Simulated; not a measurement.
# GaCo2Hf, a composed functional: a self-consistent calculation at fixed positions

Program: an electronic-structure code (development build), plane waves with its own PAW datasets. The cell is a known structure type with other elements put in, then strained and with its atoms displaced. It was generated, and needn't be a real material.

## Input

Lengths are in Å, energies in eV and positions fractional. Keys for the starting density, mixing and convergence are left out.

```yaml
crystal:
  lattice:
    - [-0.011085, 3.109126, 3.156119]
    - [3.102841, 0.144764, 3.00027]
    - [3.210801, 3.061237, 0.036804]
  atoms:
    - { symbol: Ga, position: [0.012529, 0.054684, 0.928193] }
    - { symbol: Co, position: [0.216086, 0.230086, 0.333359], spin: 3.0 }
    - { symbol: Co, position: [0.733829, 0.72146, 0.784862], spin: 3.0 }
    - { symbol: Hf, position: [0.463782, 0.517223, 0.519673] }
kpoints:
  mp_grid: { grid: [5, 5, 5], shift: [0, 0, 0] }
magnetization:
  spin_polarized: true
scf:
  occupations: { method: gaussian, width: 0.0524 }
hamiltonian:
  pseudopotentials: { kind: paw }
  xc:
    exchange: hjs_pbesol
    correlation: pbesol
    exx: { coeff: 0.312, omega: 0.188 }
basis:
  ecutwfc: 420
```

## Result

- Free energy: -29602.1176 eV per cell, -7400.5294 eV per atom (its zero depends on the PAW datasets)
- Energy extrapolated to zero smearing: -29602.1170 eV per cell
- Valence electrons: 73
- k-points at the start of the run: 63
- Spin: collinear
- Total spin moment of the cell: about 3.0 μB

Electrons near each atom are the smooth valence density's integral over a sphere (radii in Å: Ga 1.40, Co 1.39, Hf 1.40). The spheres may overlap, only waves up to 11 Å⁻¹ are summed, and the values aren't ionic charges. The spin moments are the program's own, from other spheres that don't overlap.

| Atom | Electrons | Spin moment, μB |
|---|---|---|
| Ga 1 | 12.52 | -0.01 |
| Co 2 | 16.93 | 1.69 |
| Co 3 | 16.80 | 1.76 |
| Hf 4 | 24.14 | -0.18 |

Long-wave Fourier components of the smooth valence density, as the integral over the cell of the density times exp(-iG·r), in electrons:

| h k l | d, Å | Re | Im |
|---|---|---|---|
| 1 0 0 | 3.635 | -7.39 | -4.94 |
| 1 1 1 | 3.620 | -5.95 | 0.16 |
| 0 0 1 | 3.553 | -14.1 | 8.23 |
| 0 1 0 | 3.394 | -10.2 | -1.37 |
| 0 1 1 | 3.159 | 1.92 | 2.43 |
| 1 1 0 | 3.053 | 1.59 | -9.49 |
| 1 0 1 | 3.007 | 1.21 | 10.5 |
| 1 0 -1 | 2.241 | 37.0 | 11.3 |
| 1 1 2 | 2.215 | 38.2 | -6.70 |
| 2 1 1 | 2.215 | 41.3 | 4.59 |
| 1 2 1 | 2.153 | 40.0 | -1.90 |
| 1 -1 0 | 2.143 | 39.5 | 6.29 |
| 0 1 -1 | 2.077 | 34.6 | 4.96 |
| 0 1 2 | 1.918 | -0.14 | 4.26 |

This state isn't known to be the ground state.
